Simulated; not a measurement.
# CeTl3, r2SCAN: a self-consistent calculation at fixed positions

Program: an electronic-structure code (development build), plane waves with its own PAW datasets. The cell is a known structure type with other elements put in, at an estimated volume. It was generated, and needn't be a real material.

## Input

Lengths are in Å, energies in eV and positions fractional. Keys for the starting density, mixing and convergence are left out.

```yaml
crystal:
  lattice:
    - [4.707024, 0.0, 0.0]
    - [0.0, 4.707024, 0.0]
    - [0.0, 0.0, 4.707024]
  atoms:
    - { symbol: Ce, position: [0.0, 0.0, 0.0] }
    - { symbol: Tl, position: [0.0, 0.5, 0.5] }
    - { symbol: Tl, position: [0.5, 0.0, 0.5] }
    - { symbol: Tl, position: [0.5, 0.5, 0.0] }
kpoints:
  mp_grid: { grid: [4, 4, 4], shift: [0.0, 0.0, 0.0] }
magnetization:
  spin_polarized: false
scf:
  occupations: { method: gaussian, width: 0.0183 }
  lower_state_search: standard
hamiltonian:
  pseudopotentials: { kind: paw }
  xc: r2scan
basis:
  ecutwfc: 500
```

## Result

- Free energy: -40966.5948 eV per cell, -10241.6487 eV per atom (its zero depends on the PAW datasets)
- Energy extrapolated to zero smearing: -40966.5936 eV per cell
- Valence electrons: 51
- k-points at the start of the run: 10
- Spin: not polarised

Electrons near each atom are the smooth valence density's integral over a sphere (radii in Å: Ce 1.40, Tl 1.40). The spheres may overlap, only waves up to 11 Å⁻¹ are summed, and the values aren't ionic charges.

| Atom | Electrons |
|---|---|
| Ce 1 | 9.31 |
| Tl 2 | 11.38 |
| Tl 3 | 11.38 |
| Tl 4 | 11.38 |

Long-wave Fourier components of the smooth valence density, as its integral over the cell times exp(-iG·r), in electrons:

| h k l | d, Å | Re | Im |
|---|---|---|---|
| 0 0 1 | 4.707 | -2.01 | 0.00 |
| 0 1 0 | 4.707 | -2.01 | 0.00 |
| 1 0 0 | 4.707 | -2.01 | 0.00 |
| 0 1 1 | 3.328 | -2.47 | 0.00 |
| 0 1 -1 | 3.328 | -2.47 | 0.00 |
| 1 0 1 | 3.328 | -2.47 | 0.00 |
| 1 0 -1 | 3.328 | -2.47 | 0.00 |
| 1 1 0 | 3.328 | -2.47 | 0.00 |
| 1 -1 0 | 3.328 | -2.47 | 0.00 |
| 1 1 1 | 2.718 | 22.2 | 0.00 |
| 1 1 -1 | 2.718 | 22.2 | 0.00 |
| 1 -1 1 | 2.718 | 22.2 | 0.00 |
| 1 -1 -1 | 2.718 | 22.2 | 0.00 |
| 0 0 2 | 2.353 | 17.7 | 0.00 |

This state isn't known to be the ground state.
